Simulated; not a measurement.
# HgP2K4, a composed functional: a self-consistent calculation at fixed positions

Program: an electronic-structure code (development build), plane waves with its own PAW datasets. The cell is a known structure type with other elements put in, then strained and with its atoms displaced. It was generated, and needn't be a real material.

## Input

Lengths are in Å, energies in eV and positions fractional. Keys for the starting density, mixing and convergence are left out.

```yaml
crystal:
  lattice:
    - [2.80555, 4.871105, 0.005492]
    - [-2.808634, 4.872886, 0.008559]
    - [-2.812519, 1.637881, 9.003121]
  atoms:
    - { symbol: Hg, position: [0.998111, 0.995076, 0.012717] }
    - { symbol: P, position: [0.076335, 0.832784, 0.266401] }
    - { symbol: P, position: [0.915807, 0.174373, 0.743222] }
    - { symbol: K, position: [0.400586, 0.234689, 0.157946] }
    - { symbol: K, position: [0.603072, 0.789827, 0.823749] }
    - { symbol: K, position: [0.21052, 0.581462, 0.62363] }
    - { symbol: K, position: [0.796206, 0.403491, 0.389494] }
kpoints:
  mp_grid: { grid: [4, 4, 2], shift: [0.5, 0.0, 0.0] }
magnetization:
  spin_polarized: false
scf:
  occupations: { method: gaussian, width: 0.0135 }
  lower_state_search: "off"
hamiltonian:
  pseudopotentials: { kind: paw }
  xc:
    exchange: { pbe: { weight: 1.0, kappa: 1.074, mu: 0.2688 } }
    correlation: { pbe: { weight: 1.0, beta: 0.057 } }
basis:
  ecutwfc: 420
```

## Result

- Free energy: -21663.6012 eV per cell, -3094.8002 eV per atom (its zero depends on the PAW datasets)
- Energy extrapolated to zero smearing: -21663.6012 eV per cell
- Valence electrons: 66
- k-points at the start of the run: 16
- Spin: not polarised

Electrons near each atom are the smooth valence density's integral over a sphere (radii in Å: Hg 1.40, P 1.39, K 1.40). The spheres may overlap, only waves up to 11 Å⁻¹ are summed, and the values aren't ionic charges.

| Atom | Electrons |
|---|---|
| Hg 1 | 18.81 |
| P 2 | 4.54 |
| P 3 | 4.42 |
| K 4 | 7.84 |
| K 5 | 7.85 |
| K 6 | 7.85 |
| K 7 | 7.84 |

Long-wave Fourier components of the smooth valence density, as its integral over the cell times exp(-iG·r), in electrons:

| h k l | d, Å | Re | Im |
|---|---|---|---|
| 0 0 1 | 8.999 | 14.1 | -0.50 |
| 1 1 0 | 4.792 | 16.6 | 1.68 |
| 0 1 1 | 4.791 | 15.8 | -0.89 |
| 1 0 0 | 4.787 | 15.5 | 0.41 |
| 1 1 1 | 4.587 | 11.1 | -0.60 |
| 1 0 -1 | 4.575 | 9.17 | 1.29 |
| 0 1 0 | 4.574 | 10.4 | -0.30 |
| 0 0 2 | 4.500 | 3.30 | -2.99 |
| 0 1 2 | 3.951 | 5.16 | -2.26 |
| 1 0 1 | 3.947 | 5.92 | -1.87 |
| 1 1 -1 | 3.945 | 4.87 | 3.79 |
| 1 1 2 | 3.622 | 32.2 | -1.73 |
| 1 0 -2 | 3.613 | 31.4 | 1.38 |
| 0 1 -1 | 3.610 | 31.8 | 1.08 |

This state isn't known to be the ground state.
